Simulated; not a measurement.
# Ho2Te2, PBE: a self-consistent calculation at fixed positions

Program: an electronic-structure code (development build), plane waves with its own PAW datasets. The cell is a known structure type with other elements put in, at an estimated volume. It was generated, and needn't be a real material.

## Input

Lengths are in Å, energies in eV and positions fractional. Keys for the starting density, mixing and convergence are left out.

```yaml
crystal:
  lattice:
    - [4.24202859, 0.0, 0.0]
    - [-2.1210143, 3.67370827, 0.0]
    - [0.0, 0.0, 6.93111625]
  atoms:
    - { symbol: Ho, position: [0.0, 0.0, 0.0], spin: 4.0 }
    - { symbol: Ho, position: [0.0, 0.0, 0.5], spin: -4.0 }
    - { symbol: Te, position: [0.33333, 0.66667, 0.25] }
    - { symbol: Te, position: [0.66666, 0.33333, 0.75] }
kpoints:
  mp_grid: { grid: [5, 5, 3], shift: [0.0, 0.0, 0.0] }
magnetization:
  spin_polarized: true
scf:
  occupations: { method: fermi_dirac, width: 0.0451 }
hamiltonian:
  pseudopotentials: { kind: paw }
  xc: pbe
basis:
  ecutwfc: 420
```

## Result

- Free energy: -36603.9084 eV per cell, -9150.9771 eV per atom (its zero depends on the PAW datasets)
- Energy extrapolated to zero smearing: -36603.8819 eV per cell
- Valence electrons: 74
- k-points at the start of the run: 38 (the crystal's symmetry wasn't imposed)
- Spin: collinear
- Total spin moment of the cell: about 0.0 μB

Electrons near each atom are the smooth valence density's integral over a sphere (radii in Å: Ho 1.40, Te 1.40). The spheres may overlap, only waves up to 11 Å⁻¹ are summed, and the values aren't ionic charges. The spin moments are the program's own, from other spheres that don't overlap.

| Atom | Electrons | Spin moment, μB |
|---|---|---|
| Ho 1 | 19.04 | 3.42 |
| Ho 2 | 19.04 | -3.42 |
| Te 3 | 14.37 | 0.00 |
| Te 4 | 14.37 | 0.00 |

Long-wave Fourier components of the smooth valence density, as the integral over the cell of the density times exp(-iG·r), in electrons:

| h k l | d, Å | Re | Im |
|---|---|---|---|
| 0 1 0 | 3.674 | 19.6 | 0.00 |
| 1 -1 0 | 3.674 | 19.6 | 0.00 |
| 1 0 0 | 3.674 | 19.6 | 0.00 |
| 0 0 2 | 3.466 | 8.31 | 0.00 |
| 0 1 1 | 3.246 | 17.4 | 0.00 |
| 0 1 -1 | 3.246 | -17.4 | 0.00 |
| 1 -1 1 | 3.246 | 17.4 | 0.00 |
| 1 -1 -1 | 3.246 | -17.4 | 0.00 |
| 1 0 1 | 3.246 | -17.4 | 0.00 |
| 1 0 -1 | 3.246 | 17.4 | 0.00 |
| 0 1 2 | 2.521 | 31.6 | 0.00 |
| 0 1 -2 | 2.521 | 31.6 | 0.00 |
| 1 -1 2 | 2.521 | 31.6 | 0.00 |
| 1 -1 -2 | 2.521 | 31.6 | 0.00 |

This state isn't known to be the ground state. An open f shell has many self-consistent states, and a run often ends in a higher one.
